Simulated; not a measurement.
# O8Li2Fe2P2, r2SCAN: a self-consistent calculation at fixed positions

Program: an electronic-structure code (development build), plane waves with its own PAW datasets. The cell is strained, with displaced atoms. It was generated, and needn't be a real material.

## Input

Lengths are in Å, energies in eV and positions fractional. Keys for the starting density, mixing and convergence are left out.

```yaml
crystal:
  lattice:
    - [2.807732, 4.17458, -0.040847]
    - [2.789397, -4.162315, 0.018196]
    - [0.025257, 0.044039, -6.353792]
  atoms:
    - { symbol: O, position: [0.685844, 0.742814, 0.760298] }
    - { symbol: O, position: [0.298448, 0.237735, 0.24583] }
    - { symbol: O, position: [0.784145, 0.705373, 0.248024] }
    - { symbol: O, position: [0.232303, 0.291049, 0.741944] }
    - { symbol: Li, position: [0.699155, 0.347229, 0.7516] }
    - { symbol: Li, position: [0.325686, 0.675347, 0.258275] }
    - { symbol: Fe, position: [0.013282, 0.027649, 0.005062] }
    - { symbol: Fe, position: [0.987693, 0.998445, 0.481147] }
    - { symbol: P, position: [0.33828, 0.632965, 0.760919] }
    - { symbol: P, position: [0.653739, 0.339831, 0.234795] }
    - { symbol: O, position: [0.260965, 0.767258, 0.948406] }
    - { symbol: O, position: [0.753646, 0.24624, 0.46541] }
    - { symbol: O, position: [0.748457, 0.2431, 0.050533] }
    - { symbol: O, position: [0.261534, 0.758398, 0.54884] }
kpoints:
  mp_grid: { grid: [4, 4, 3], shift: [0.0, 0.5, 0.5] }
magnetization:
  spin_polarized: false
scf:
  occupations: { method: gaussian, width: 0.0156 }
  lower_state_search: "off"
hamiltonian:
  pseudopotentials: { kind: paw }
  xc: r2scan
basis:
  ecutwfc: 500
```

## Result

- Free energy: -15453.3745 eV per cell, -1103.8125 eV per atom (its zero depends on the PAW datasets)
- Energy extrapolated to zero smearing: -15453.3745 eV per cell
- Valence electrons: 96
- k-points at the start of the run: 24
- Spin: not polarised

Electrons near each atom are the smooth valence density's integral over a sphere (radii in Å: O 0.95, Li 1.40, Fe 1.40, P 1.39). The spheres may overlap, only waves up to 11 Å⁻¹ are summed, and the values aren't ionic charges.

| Atom | Electrons |
|---|---|
| O 1 | 5.83 |
| O 2 | 5.81 |
| O 3 | 5.78 |
| O 4 | 5.85 |
| Li 5 | 3.26 |
| Li 6 | 3.07 |
| Fe 7 | 15.40 |
| Fe 8 | 15.37 |
| P 9 | 9.09 |
| P 10 | 8.59 |
| O 11 | 5.97 |
| O 12 | 5.79 |
| O 13 | 6.07 |
| O 14 | 5.85 |

Long-wave Fourier components of the smooth valence density, as its integral over the cell times exp(-iG·r), in electrons:

| h k l | d, Å | Re | Im |
|---|---|---|---|
| 0 0 1 | 6.353 | 0.59 | -1.59 |
| 1 0 0 | 4.656 | 19.4 | -0.29 |
| 0 1 0 | 4.638 | 19.6 | -2.24 |
| 1 -1 0 | 4.168 | 20.0 | 1.80 |
| 1 0 1 | 3.782 | 5.96 | -4.26 |
| 0 1 -1 | 3.748 | 6.35 | 0.90 |
| 0 1 1 | 3.744 | -6.08 | -4.66 |
| 1 0 -1 | 3.730 | -6.65 | 1.30 |
| 1 -1 1 | 3.508 | -7.34 | -2.06 |
| 1 -1 -1 | 3.463 | 8.16 | 1.53 |
| 0 0 2 | 3.177 | 13.2 | 1.24 |
| 1 1 0 | 2.799 | 27.8 | -3.73 |
| 1 0 2 | 2.642 | 24.4 | 2.05 |
| 0 1 -2 | 2.622 | 28.8 | -4.03 |

This state isn't known to be the ground state.
